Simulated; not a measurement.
# H8Ru2Mg4, BLYP: a self-consistent calculation at fixed positions

Program: an electronic-structure code (development build), plane waves with its own PAW datasets. The cell is strained, with displaced atoms. It was generated, and needn't be a real material.

## Input

Lengths are in Å, energies in eV and positions fractional. Keys for the starting density, mixing and convergence are left out.

```yaml
crystal:
  lattice:
    - [3.467062, 3.963317, 0.012766]
    - [3.594827, -4.069726, 0.11612]
    - [-0.088747, 0.059271, -4.652755]
  atoms:
    - { symbol: H, position: [0.296072, 0.73601, 0.525602] }
    - { symbol: H, position: [0.707795, 0.28595, 0.024817] }
    - { symbol: H, position: [0.729249, 0.283743, 0.480516] }
    - { symbol: H, position: [0.260585, 0.72572, 0.962896] }
    - { symbol: Ru, position: [0.152899, 0.880849, 0.716954] }
    - { symbol: Ru, position: [0.874392, 0.120825, 0.248811] }
    - { symbol: H, position: [0.875203, 0.64486, 0.760821] }
    - { symbol: H, position: [0.111065, 0.351162, 0.250429] }
    - { symbol: H, position: [0.660189, 0.857139, 0.252711] }
    - { symbol: H, position: [0.34799, 0.115974, 0.770402] }
    - { symbol: Mg, position: [0.665719, 0.938001, 0.762879] }
    - { symbol: Mg, position: [0.352727, 0.049375, 0.244342] }
    - { symbol: Mg, position: [0.927871, 0.642398, 0.260655] }
    - { symbol: Mg, position: [0.095296, 0.349644, 0.755638] }
kpoints:
  mp_grid: { grid: [4, 4, 4], shift: [0.0, 0.5, 0.5] }
magnetization:
  spin_polarized: false
scf:
  occupations: { method: fermi_dirac }
  lower_state_search: "off"
hamiltonian:
  pseudopotentials: { kind: paw }
  xc: blyp
basis:
  ecutwfc: 420
```

## Result

- Free energy: -19622.5571 eV per cell, -1401.6112 eV per atom (its zero depends on the PAW datasets)
- Energy extrapolated to zero smearing: -19622.5565 eV per cell
- Valence electrons: 80
- k-points at the start of the run: 32
- Spin: not polarised

Electrons near each atom are the smooth valence density's integral over a sphere (radii in Å: H 0.66, Ru 1.40, Mg 1.40). The spheres may overlap, only waves up to 11 Å⁻¹ are summed, and the values aren't ionic charges.

| Atom | Electrons |
|---|---|
| H 1 | 0.87 |
| H 2 | 0.70 |
| H 3 | 0.74 |
| H 4 | 0.76 |
| Ru 5 | 16.07 |
| Ru 6 | 15.78 |
| H 7 | 0.70 |
| H 8 | 0.76 |
| H 9 | 0.75 |
| H 10 | 0.82 |
| Mg 11 | 9.25 |
| Mg 12 | 9.28 |
| Mg 13 | 9.18 |
| Mg 14 | 9.13 |

Long-wave Fourier components of the smooth valence density, as its integral over the cell times exp(-iG·r), in electrons:

| h k l | d, Å | Re | Im |
|---|---|---|---|
| 0 1 0 | 5.381 | 25.4 | 0.40 |
| 1 0 0 | 5.222 | 22.4 | -1.94 |
| 0 0 1 | 4.649 | -1.79 | -0.19 |
| 1 -1 0 | 4.014 | -9.77 | 0.45 |
| 0 1 -1 | 3.598 | 8.25 | -2.24 |
| 1 1 0 | 3.528 | -4.22 | -1.48 |
| 1 0 -1 | 3.492 | -14.3 | 3.28 |
| 1 0 1 | 3.454 | 10.3 | 0.33 |
| 0 1 1 | 3.443 | -9.17 | -2.04 |
| 1 -1 1 | 3.076 | -5.56 | 3.81 |
| 1 -1 -1 | 3.002 | 6.34 | 1.82 |
| 1 1 -1 | 2.861 | -1.72 | 1.00 |
| 1 1 1 | 2.762 | -2.99 | 0.16 |
| 0 2 0 | 2.691 | 4.92 | 0.85 |

This state isn't known to be the ground state.
